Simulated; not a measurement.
# Na2SC2, PBE: a self-consistent calculation at fixed positions

Program: an electronic-structure code (development build), plane waves with its own PAW datasets. The cell is a known structure type with other elements put in, at an estimated volume. It was generated, and needn't be a real material.

## Input

Lengths are in Å, energies in eV and positions fractional. Keys for the starting density, mixing and convergence are left out.

```yaml
crystal:
  lattice:
    - [-2.844184, 2.844184, 2.844813]
    - [2.844184, -2.844184, 2.844813]
    - [2.844184, 2.844184, -2.844813]
  atoms:
    - { symbol: Na, position: [0.75, 0.25, 0.5] }
    - { symbol: Na, position: [0.25, 0.75, 0.5] }
    - { symbol: S, position: [0.5, 0.5, 0.0] }
    - { symbol: C, position: [0.89724, 0.89724, 0.0] }
    - { symbol: C, position: [0.10276, 0.10276, 0.0] }
kpoints:
  mp_grid: { grid: [5, 5, 5], shift: [0.5, 0.5, 0.5] }
magnetization:
  spin_polarized: false
scf:
  occupations: { method: fermi_dirac }
  lower_state_search: "off"
hamiltonian:
  pseudopotentials: { kind: paw }
  xc: pbe
basis:
  ecutwfc: 420
```

## Result

- Free energy: -4374.8144 eV per cell, -874.9629 eV per atom (its zero depends on the PAW datasets)
- Energy extrapolated to zero smearing: -4374.8144 eV per cell
- Valence electrons: 32
- k-points at the start of the run: 18
- Spin: not polarised

Electrons near each atom are the smooth valence density's integral over a sphere (radii in Å: Na 1.40, S 1.32, C 1.06). The spheres may overlap, only waves up to 11 Å⁻¹ are summed, and the values aren't ionic charges.

| Atom | Electrons |
|---|---|
| Na 1 | 8.16 |
| Na 2 | 8.16 |
| S 3 | 5.13 |
| C 4 | 4.38 |
| C 5 | 4.38 |

Long-wave Fourier components of the smooth valence density, as its integral over the cell times exp(-iG·r), in electrons:

| h k l | d, Å | Re | Im |
|---|---|---|---|
| 0 1 0 | 4.023 | 0.98 | 0.00 |
| 0 1 -1 | 4.023 | 0.98 | 0.00 |
| 1 0 0 | 4.023 | 0.98 | 0.00 |
| 1 0 -1 | 4.023 | 0.98 | 0.00 |
| 0 0 1 | 4.022 | -4.74 | 0.00 |
| 1 -1 0 | 4.022 | -4.74 | 0.00 |
| 1 1 -1 | 2.845 | -9.13 | 0.00 |
| 1 -1 1 | 2.844 | 19.5 | 0.00 |
| 1 -1 -1 | 2.844 | 19.5 | 0.00 |
| 0 2 -1 | 2.323 | 14.3 | 0.00 |
| 1 1 0 | 2.323 | 14.3 | 0.00 |
| 1 1 -2 | 2.323 | 14.3 | 0.00 |
| 2 0 -1 | 2.323 | 14.3 | 0.00 |
| 0 1 1 | 2.322 | 1.35 | 0.00 |

This state isn't known to be the ground state.
